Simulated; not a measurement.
# YCd, a composed functional: a self-consistent calculation at fixed positions

Program: an electronic-structure code (development build), plane waves with its own PAW datasets. The cell matches entry 1524798 of the Crystallography Open Database, at 1.011 times its volume per atom.

## Input

Lengths are in Å, energies in eV and positions fractional. Keys for the starting density, mixing and convergence are left out.

```yaml
crystal:
  lattice:
    - [3.73248571, 0.0, 0.0]
    - [0.0, 3.73248571, 0.0]
    - [0.0, 0.0, 3.73248571]
  atoms:
    - { symbol: "Y", position: [0.5, 0.5, 0.5] }
    - { symbol: Cd, position: [0.0, 0.0, 0.0] }
kpoints:
  mp_grid: { grid: [5, 5, 5], shift: [0.0, 0.0, 0.0] }
magnetization:
  spin_polarized: false
scf:
  occupations: { method: fermi_dirac }
  lower_state_search: "off"
hamiltonian:
  pseudopotentials: { kind: paw }
  xc: { exchange: { b88: 0.39, slater: 0.61 }, correlation: pbesol }
basis:
  ecutwfc: 420
```

## Result

- Free energy: -11926.8930 eV per cell, -5963.4465 eV per atom (its zero depends on the PAW datasets)
- Energy extrapolated to zero smearing: -11926.8526 eV per cell
- Valence electrons: 31
- k-points at the start of the run: 10
- Spin: not polarised

Electrons near each atom are the smooth valence density's integral over a sphere (radii in Å: Y 1.40, Cd 1.40). The spheres may overlap, only waves up to 11 Å⁻¹ are summed, and the values aren't ionic charges.

| Atom | Electrons |
|---|---|
| Y 1 | 8.80 |
| Cd 2 | 18.83 |

Long-wave Fourier components of the smooth valence density, as its integral over the cell times exp(-iG·r), in electrons:

| h k l | d, Å | Re | Im |
|---|---|---|---|
| 0 0 1 | 3.732 | 8.82 | 0.00 |
| 0 1 0 | 3.732 | 8.82 | 0.00 |
| 1 0 0 | 3.732 | 8.82 | 0.00 |
| 0 1 1 | 2.639 | 16.6 | 0.00 |
| 0 1 -1 | 2.639 | 16.6 | 0.00 |
| 1 0 1 | 2.639 | 16.6 | 0.00 |
| 1 0 -1 | 2.639 | 16.6 | 0.00 |
| 1 1 0 | 2.639 | 16.6 | 0.00 |
| 1 -1 0 | 2.639 | 16.6 | 0.00 |
| 1 1 1 | 2.155 | 6.65 | 0.00 |
| 1 1 -1 | 2.155 | 6.65 | 0.00 |
| 1 -1 1 | 2.155 | 6.65 | 0.00 |
| 1 -1 -1 | 2.155 | 6.65 | 0.00 |
| 0 0 2 | 1.866 | 10.9 | 0.00 |

This state isn't known to be the ground state.
